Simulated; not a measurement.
# F2Er2S2, a composed functional: a self-consistent calculation at fixed positions

Program: an electronic-structure code (development build), plane waves with its own PAW datasets. The cell is a known structure type with other elements put in, at an estimated volume. It was generated, and needn't be a real material.

## Input

Lengths are in Å, energies in eV and positions fractional. Keys for the starting density, mixing and convergence are left out.

```yaml
crystal:
  lattice:
    - [3.948375, 0.0, 0.0]
    - [0.0, 3.948375, 0.0]
    - [0.0, 0.0, 6.811967]
  atoms:
    - { symbol: F, position: [0.75, 0.25, 0.0], spin: 0.0 }
    - { symbol: F, position: [0.25, 0.75, 0.0], spin: 0.0 }
    - { symbol: Er, position: [0.25, 0.25, 0.2305], spin: 3.0 }
    - { symbol: Er, position: [0.75, 0.75, 0.7695], spin: -3.0 }
    - { symbol: S, position: [0.25, 0.25, 0.648], spin: 0.0 }
    - { symbol: S, position: [0.75, 0.75, 0.352], spin: 0.0 }
kpoints:
  mp_grid: { grid: [5, 5, 3], shift: [0, 0, 0] }
magnetization:
  spin_polarized: true
scf:
  occupations: { method: fermi_dirac }
hamiltonian:
  pseudopotentials: { kind: paw }
  xc:
    exchange: hjs_pbesol
    correlation: pbesol
    exx: { coeff: 0.175, omega: 0.185 }
basis:
  ecutwfc: 420
```

## Result

- Free energy: -27382.0571 eV per cell, -4563.6762 eV per atom (its zero depends on the PAW datasets)
- Energy extrapolated to zero smearing: -27382.0570 eV per cell
- Valence electrons: 70
- k-points at the start of the run: 12
- Spin: collinear
- Total spin moment of the cell: about 0.0 μB

Electrons near each atom are the smooth valence density's integral over a sphere (radii in Å: F 0.96, Er 1.40, S 1.32). The spheres may overlap, only waves up to 11 Å⁻¹ are summed, and the values aren't ionic charges. The spin moments are the program's own, from other spheres that don't overlap.

| Atom | Electrons | Spin moment, μB |
|---|---|---|
| F 1 | 6.72 | 0.00 |
| F 2 | 6.72 | 0.00 |
| Er 3 | 19.57 | 2.96 |
| Er 4 | 19.57 | -2.96 |
| S 5 | 5.37 | 0.00 |
| S 6 | 5.37 | 0.00 |

Long-wave Fourier components of the smooth valence density, as its integral over the cell times exp(-iG·r), in electrons:

| h k l | d, Å | Re | Im |
|---|---|---|---|
| 0 0 1 | 6.812 | 11.9 | 0.00 |
| 0 1 1 | 3.416 | -25.4 | 0.00 |
| 0 1 -1 | 3.416 | 25.4 | 0.00 |
| 1 0 1 | 3.416 | -25.4 | 0.00 |
| 1 0 -1 | 3.416 | 25.4 | 0.00 |
| 0 0 2 | 3.406 | -20.2 | 0.00 |
| 1 1 0 | 2.792 | -21.4 | -0.01 |
| 1 -1 0 | 2.792 | 21.4 | 0.00 |
| 1 1 1 | 2.583 | 9.23 | 0.00 |
| 1 1 -1 | 2.583 | 9.25 | 0.00 |
| 1 -1 1 | 2.583 | -9.22 | 0.00 |
| 1 -1 -1 | 2.583 | -9.26 | 0.00 |
| 0 1 2 | 2.579 | -9.91 | 0.00 |
| 0 1 -2 | 2.579 | 9.92 | 0.00 |

This state isn't known to be the ground state. An open f shell has many self-consistent states, and a run often ends in a higher one.
